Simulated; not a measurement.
# P4W2, PBE with spin-orbit coupling: a self-consistent calculation at fixed positions

Program: an electronic-structure code (development build), plane waves with its own PAW datasets. The cell is a crystal's, with a point defect. It was generated, and needn't be a real material.

## Input

Lengths are in Å, energies in eV and positions fractional. Keys for the starting density, mixing and convergence are left out.

```yaml
crystal:
  lattice:
    - [3.265327, -0.107212, -0.114784]
    - [1.821686, -5.879007, -0.309862]
    - [0.180367, -0.225017, -4.977091]
  atoms:
    - { symbol: P, position: [0.472117, 0.137965, 0.895671] }
    - { symbol: P, position: [0.56138, 0.874693, 0.403546] }
    - { symbol: P, position: [0.323601, 0.409751, 0.199405] }
    - { symbol: W, position: [0.719382, 0.603637, 0.729257] }
    - { symbol: W, position: [0.007304, 0.827807, 0.02641] }
    - { symbol: P, position: [0.935863, 0.191053, 0.482497] }
kpoints:
  mp_grid: { grid: [6, 3, 4], shift: [0.0, 0.5, 0.0] }
magnetization:
  noncollinear: true
  spin_orbit: true
scf:
  occupations: { method: methfessel_paxton, width: 0.0897 }
hamiltonian:
  pseudopotentials: { kind: paw_fr }
  xc: pbe
total_charge: 2
basis:
  ecutwfc: 420
```

## Result

- Free energy: -23865.6087 eV per cell, -3977.6014 eV per atom (its zero depends on the PAW datasets)
- Energy extrapolated to zero smearing: -23865.6086 eV per cell
- Valence electrons: 46
- k-points at the start of the run: 38
- Spin: spinor wavefunctions, with every site's spin moment under 0.01 μB

Electrons near each atom are the smooth valence density's integral over a sphere (radii in Å: P 1.39, W 1.40). The spheres may overlap, only waves up to 11 Å⁻¹ are summed, and the values aren't ionic charges.

| Atom | Electrons |
|---|---|
| P 1 | 4.69 |
| P 2 | 5.01 |
| P 3 | 4.42 |
| W 4 | 12.29 |
| W 5 | 12.63 |
| P 6 | 4.37 |

Long-wave Fourier components of the smooth valence density, as its integral over the cell times exp(-iG·r), in electrons:

| h k l | d, Å | Re | Im |
|---|---|---|---|
| 0 1 0 | 5.800 | -0.43 | 11.6 |
| 0 0 1 | 4.954 | 6.87 | 5.44 |
| 0 1 1 | 3.936 | -0.18 | 0.25 |
| 0 1 -1 | 3.618 | 6.74 | 11.6 |
| 1 1 0 | 3.184 | -1.72 | 0.86 |
| 1 0 0 | 3.085 | 3.37 | 6.63 |
| 0 2 0 | 2.900 | -3.10 | -0.58 |
| 1 1 1 | 2.794 | 10.1 | 5.86 |
| 1 0 1 | 2.668 | -1.65 | -4.33 |
| 0 2 1 | 2.601 | 6.35 | 6.35 |
| 1 1 -1 | 2.576 | -3.78 | 11.0 |
| 1 0 -1 | 2.572 | 11.2 | -0.38 |
| 1 2 0 | 2.568 | 1.98 | 5.90 |
| 0 0 2 | 2.477 | 0.77 | -1.75 |

This state isn't known to be the ground state.
